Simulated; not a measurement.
# VCu3Se4, PBE with spin-orbit coupling: a self-consistent calculation at fixed positions

Program: an electronic-structure code (development build), plane waves with its own PAW datasets. The cell is a known structure type with other elements put in, at an estimated volume. It was generated, and needn't be a real material.

## Input

Lengths are in Å, energies in eV and positions fractional. Keys for the starting density, mixing and convergence are left out.

```yaml
crystal:
  lattice:
    - [5.652628, 0.0, 0.0]
    - [0.0, 5.652628, 0.0]
    - [0.0, 0.0, 5.652628]
  atoms:
    - { symbol: V, position: [0.0, 0.0, 0.0] }
    - { symbol: Cu, position: [0.5, 0.0, 0.0] }
    - { symbol: Cu, position: [0.0, 0.5, 0.0] }
    - { symbol: Cu, position: [0.0, 0.0, 0.5] }
    - { symbol: Se, position: [0.235, 0.235, 0.235] }
    - { symbol: Se, position: [0.235, 0.765, 0.765] }
    - { symbol: Se, position: [0.765, 0.765, 0.235] }
    - { symbol: Se, position: [0.765, 0.235, 0.765] }
kpoints:
  mp_grid: { grid: [3, 3, 3], shift: [0.0, 0.0, 0.0] }
magnetization:
  noncollinear: true
  spin_orbit: true
scf:
  occupations: { method: fermi_dirac }
hamiltonian:
  pseudopotentials: { kind: paw_fr }
  xc: pbe
total_charge: -1
basis:
  ecutwfc: 420
```

## Result

- Free energy: -44660.8152 eV per cell, -5582.6019 eV per atom (its zero depends on the PAW datasets)
- Energy extrapolated to zero smearing: -44660.7224 eV per cell
- Valence electrons: 135
- k-points at the start of the run: 4
- Spin: spinor wavefunctions, with every site's spin moment under 0.01 μB

Electrons near each atom are the smooth valence density's integral over a sphere (radii in Å: V 1.40, Cu 1.40, Se 1.40). The spheres may overlap, only waves up to 11 Å⁻¹ are summed, and the values aren't ionic charges.

| Atom | Electrons |
|---|---|
| V 1 | 12.82 |
| Cu 2 | 18.72 |
| Cu 3 | 18.72 |
| Cu 4 | 18.72 |
| Se 5 | 15.28 |
| Se 6 | 15.28 |
| Se 7 | 15.28 |
| Se 8 | 15.28 |

Long-wave Fourier components of the smooth valence density, as its integral over the cell times exp(-iG·r), in electrons:

| h k l | d, Å | Re | Im |
|---|---|---|---|
| 0 0 1 | 5.653 | 34.0 | 0.00 |
| 0 1 0 | 5.653 | 34.0 | 0.00 |
| 1 0 0 | 5.653 | 34.0 | 0.00 |
| 0 1 1 | 3.997 | -5.80 | 0.00 |
| 0 1 -1 | 3.997 | -5.80 | 0.00 |
| 1 0 1 | 3.997 | -5.80 | 0.00 |
| 1 0 -1 | 3.997 | -5.80 | 0.00 |
| 1 1 0 | 3.997 | -5.80 | 0.00 |
| 1 -1 0 | 3.997 | -5.80 | 0.00 |
| 1 1 1 | 3.264 | -36.4 | 45.2 |
| 1 1 -1 | 3.264 | -36.4 | -45.2 |
| 1 -1 1 | 3.264 | -36.4 | -45.2 |
| 1 -1 -1 | 3.264 | -36.4 | 45.2 |
| 0 0 2 | 2.826 | 9.40 | 0.00 |

A later search on this cell and these settings reached a state 13 meV per atom lower, so the state above isn't the ground state.
